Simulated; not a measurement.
# F12Ag2Pd2, PBE: a self-consistent calculation at fixed positions

Program: an electronic-structure code (development build), plane waves with its own PAW datasets. The cell is strained, with displaced atoms. It was generated, and needn't be a real material.

## Input

Lengths are in Å, energies in eV and positions fractional. Keys for the starting density, mixing and convergence are left out.

```yaml
crystal:
  lattice:
    - [2.372594, 4.348493, -0.013756]
    - [-5.034526, 0.051321, 0.025789]
    - [-2.307758, -1.259899, 9.620301]
  atoms:
    - { symbol: F, position: [0.358786, 0.94988, 0.125292] }
    - { symbol: F, position: [0.667368, 0.070221, 0.861518] }
    - { symbol: F, position: [0.010774, 0.466852, 0.380507] }
    - { symbol: F, position: [0.983366, 0.534394, 0.629681] }
    - { symbol: Ag, position: [0.506402, 0.518722, 0.500583] }
    - { symbol: F, position: [0.747533, 0.872894, 0.364548] }
    - { symbol: F, position: [0.262222, 0.13809, 0.629035] }
    - { symbol: Ag, position: [0.99006, 0.012482, 0.989988] }
    - { symbol: F, position: [0.378668, 0.163058, 0.37733] }
    - { symbol: F, position: [0.571305, 0.822937, 0.630311] }
    - { symbol: F, position: [0.989631, 0.277522, 0.135475] }
    - { symbol: F, position: [0.033109, 0.722831, 0.874159] }
    - { symbol: F, position: [0.651075, 0.538971, 0.130291] }
    - { symbol: F, position: [0.324436, 0.45546, 0.87105] }
    - { symbol: Pd, position: [0.698938, 0.241935, 0.244302] }
    - { symbol: Pd, position: [0.290254, 0.777489, 0.729897] }
kpoints:
  mp_grid: { grid: [4, 4, 2], shift: [0.0, 0.5, 0.0] }
magnetization:
  spin_polarized: false
scf:
  occupations: { method: fermi_dirac }
  lower_state_search: "off"
hamiltonian:
  pseudopotentials: { kind: paw }
  xc: pbe
basis:
  ecutwfc: 420
```

## Result

- Free energy: -38811.1382 eV per cell, -2425.6961 eV per atom (its zero depends on the PAW datasets)
- Energy extrapolated to zero smearing: -38811.0021 eV per cell
- Valence electrons: 158
- k-points at the start of the run: 16
- Spin: not polarised

Electrons near each atom are the smooth valence density's integral over a sphere (radii in Å: F 0.96, Ag 1.40, Pd 1.40). The spheres may overlap, only waves up to 11 Å⁻¹ are summed, and the values aren't ionic charges.

| Atom | Electrons |
|---|---|
| F 1 | 6.64 |
| F 2 | 6.69 |
| F 3 | 6.66 |
| F 4 | 6.80 |
| Ag 5 | 18.04 |
| F 6 | 6.67 |
| F 7 | 6.72 |
| Ag 8 | 18.05 |
| F 9 | 6.60 |
| F 10 | 6.77 |
| F 11 | 6.66 |
| F 12 | 6.64 |
| F 13 | 6.78 |
| F 14 | 6.66 |
| Pd 15 | 18.08 |
| Pd 16 | 18.51 |

Long-wave Fourier components of the smooth valence density, as its integral over the cell times exp(-iG·r), in electrons:

| h k l | d, Å | Re | Im |
|---|---|---|---|
| 0 0 1 | 9.608 | -2.09 | 1.45 |
| 0 0 2 | 4.804 | -1.39 | -2.69 |
| 0 1 0 | 4.393 | 2.69 | -0.53 |
| 1 0 0 | 4.334 | -7.30 | -0.90 |
| 0 1 1 | 4.245 | -6.79 | -3.08 |
| 1 -1 -1 | 4.222 | 6.56 | 2.97 |
| 1 0 -1 | 4.163 | -3.05 | 1.27 |
| 1 -1 0 | 4.125 | -4.12 | 1.56 |
| 0 1 -1 | 3.786 | 56.6 | -6.52 |
| 1 0 1 | 3.767 | 56.1 | 4.13 |
| 1 -1 -2 | 3.650 | 56.0 | -2.25 |
| 0 1 2 | 3.517 | -1.51 | 2.83 |
| 1 -1 1 | 3.468 | -7.37 | -0.50 |
| 1 0 -2 | 3.454 | 11.4 | -6.22 |

This state isn't known to be the ground state.
